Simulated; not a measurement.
# O2Eu2I2, r2SCAN: a self-consistent calculation at fixed positions

Program: an electronic-structure code (development build), plane waves with its own PAW datasets. The cell is a known structure type with other elements put in, at an estimated volume. It was generated, and needn't be a real material.

## Input

Lengths are in Å, energies in eV and positions fractional. Keys for the starting density, mixing and convergence are left out.

```yaml
crystal:
  lattice:
    - [4.20610122, 0.0, 0.0]
    - [0.0, 4.20610122, 0.0]
    - [0.0, 0.0, 7.10282162]
  atoms:
    - { symbol: O, position: [0.0, 0.0, 0.0] }
    - { symbol: O, position: [0.5, 0.5, 0.0] }
    - { symbol: Eu, position: [0.0, 0.5, 0.17] }
    - { symbol: Eu, position: [0.5, 0.0, 0.83] }
    - { symbol: I, position: [0.0, 0.5, 0.63] }
    - { symbol: I, position: [0.5, 0.0, 0.37] }
kpoints:
  mp_grid: { grid: [4, 4, 3], shift: [0.0, 0.0, 0.5] }
magnetization:
  spin_polarized: false
scf:
  occupations: { method: fermi_dirac }
  lower_state_search: standard
hamiltonian:
  pseudopotentials: { kind: paw }
  xc: r2scan
basis:
  ecutwfc: 500
```

## Result

- Free energy: -33749.1785 eV per cell, -5624.8631 eV per atom (its zero depends on the PAW datasets)
- Energy extrapolated to zero smearing: -33749.1738 eV per cell
- Valence electrons: 80
- k-points at the start of the run: 26 (the crystal's symmetry wasn't imposed)
- Spin: not polarised

Electrons near each atom are the smooth valence density's integral over a sphere (radii in Å: O 0.95, Eu 1.40, I 1.40). The spheres may overlap, only waves up to 11 Å⁻¹ are summed, and the values aren't ionic charges.

| Atom | Electrons |
|---|---|
| O 1 | 5.66 |
| O 2 | 5.66 |
| Eu 3 | 14.61 |
| Eu 4 | 14.61 |
| I 5 | 15.23 |
| I 6 | 15.23 |

Long-wave Fourier components of the smooth valence density, as its integral over the cell times exp(-iG·r), in electrons:

| h k l | d, Å | Re | Im |
|---|---|---|---|
| 0 0 1 | 7.103 | 5.05 | 0.00 |
| 0 1 1 | 3.619 | 0.00 | 2.31 |
| 0 1 -1 | 3.619 | 0.00 | -2.31 |
| 1 0 1 | 3.619 | 0.00 | -2.30 |
| 1 0 -1 | 3.619 | 0.00 | 2.30 |
| 0 0 2 | 3.551 | -3.12 | 0.00 |
| 1 1 0 | 2.974 | -29.9 | 0.00 |
| 1 -1 0 | 2.974 | -29.9 | 0.00 |
| 1 1 1 | 2.743 | 13.0 | 0.00 |
| 1 1 -1 | 2.743 | 13.0 | -0.01 |
| 1 -1 1 | 2.743 | 13.0 | -0.01 |
| 1 -1 -1 | 2.743 | 13.0 | 0.00 |
| 0 1 2 | 2.713 | 0.00 | 33.1 |
| 0 1 -2 | 2.713 | 0.00 | -33.1 |

This state isn't known to be the ground state.
